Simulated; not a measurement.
# Al4Sm2Ge2Rh, a composed functional: a self-consistent calculation at fixed positions

Program: an electronic-structure code (development build), plane waves with its own PAW datasets. The cell is a known structure type with other elements put in, at an estimated volume. It was generated, and needn't be a real material.

## Input

Lengths are in Å, energies in eV and positions fractional. Keys for the starting density, mixing and convergence are left out.

```yaml
crystal:
  lattice:
    - [0.0, 4.20263, 0.0]
    - [4.20263, 0.0, 0.0]
    - [2.101315, 2.101315, -9.830988]
  atoms:
    - { symbol: Al, position: [0.0672, 0.5672, 0.8656] }
    - { symbol: Al, position: [0.5672, 0.0672, 0.8656] }
    - { symbol: Al, position: [0.9328, 0.4328, 0.1344] }
    - { symbol: Al, position: [0.4328, 0.9328, 0.1344] }
    - { symbol: Sm, position: [0.1864, 0.1864, 0.6272] }
    - { symbol: Sm, position: [0.8136, 0.8136, 0.3728] }
    - { symbol: Ge, position: [0.3383, 0.3383, 0.3234] }
    - { symbol: Ge, position: [0.6617, 0.6617, 0.6766] }
    - { symbol: Rh, position: [0.0, 0.0, 0.0] }
kpoints:
  mp_grid: { grid: [5, 5, 2], shift: [0.0, 0.0, 0.0] }
magnetization:
  spin_polarized: false
scf:
  occupations: { method: gaussian, width: 0.0449 }
  lower_state_search: "off"
hamiltonian:
  pseudopotentials: { kind: paw }
  xc: { exchange: b88, correlation: pbe }
basis:
  ecutwfc: 420
```

## Result

- Free energy: -33732.2230 eV per cell, -3748.0248 eV per atom (its zero depends on the PAW datasets)
- Energy extrapolated to zero smearing: -33732.1903 eV per cell
- Valence electrons: 89
- k-points at the start of the run: 18
- Spin: not polarised

Electrons near each atom are the smooth valence density's integral over a sphere (radii in Å: Al 1.40, Sm 1.40, Ge 1.40, Rh 1.40). The spheres may overlap, only waves up to 11 Å⁻¹ are summed, and the values aren't ionic charges.

| Atom | Electrons |
|---|---|
| Al 1 | 2.28 |
| Al 2 | 2.28 |
| Al 3 | 2.28 |
| Al 4 | 2.28 |
| Sm 5 | 13.78 |
| Sm 6 | 13.78 |
| Ge 7 | 13.10 |
| Ge 8 | 13.10 |
| Rh 9 | 16.76 |

Long-wave Fourier components of the smooth valence density, as its integral over the cell times exp(-iG·r), in electrons:

| h k l | d, Å | Re | Im |
|---|---|---|---|
| 0 0 1 | 9.831 | -9.62 | 0.00 |
| 0 0 2 | 4.915 | -1.71 | 0.00 |
| 0 1 0 | 4.110 | 10.1 | 0.00 |
| 0 1 1 | 4.110 | 10.1 | 0.00 |
| 1 0 0 | 4.110 | 10.1 | 0.00 |
| 1 0 1 | 4.110 | 10.1 | 0.00 |
| 0 1 2 | 3.538 | 14.6 | 0.00 |
| 0 1 -1 | 3.538 | 14.7 | 0.00 |
| 1 0 2 | 3.538 | 14.6 | 0.00 |
| 1 0 -1 | 3.538 | 14.7 | 0.00 |
| 0 0 3 | 3.277 | 43.3 | 0.00 |
| 1 1 1 | 2.972 | 45.1 | 0.00 |
| 1 -1 0 | 2.972 | 45.1 | 0.00 |
| 0 1 3 | 2.871 | 18.5 | 0.00 |

A later search on this cell and these settings reached a state 3.3 meV per atom lower, so the state above isn't the ground state.
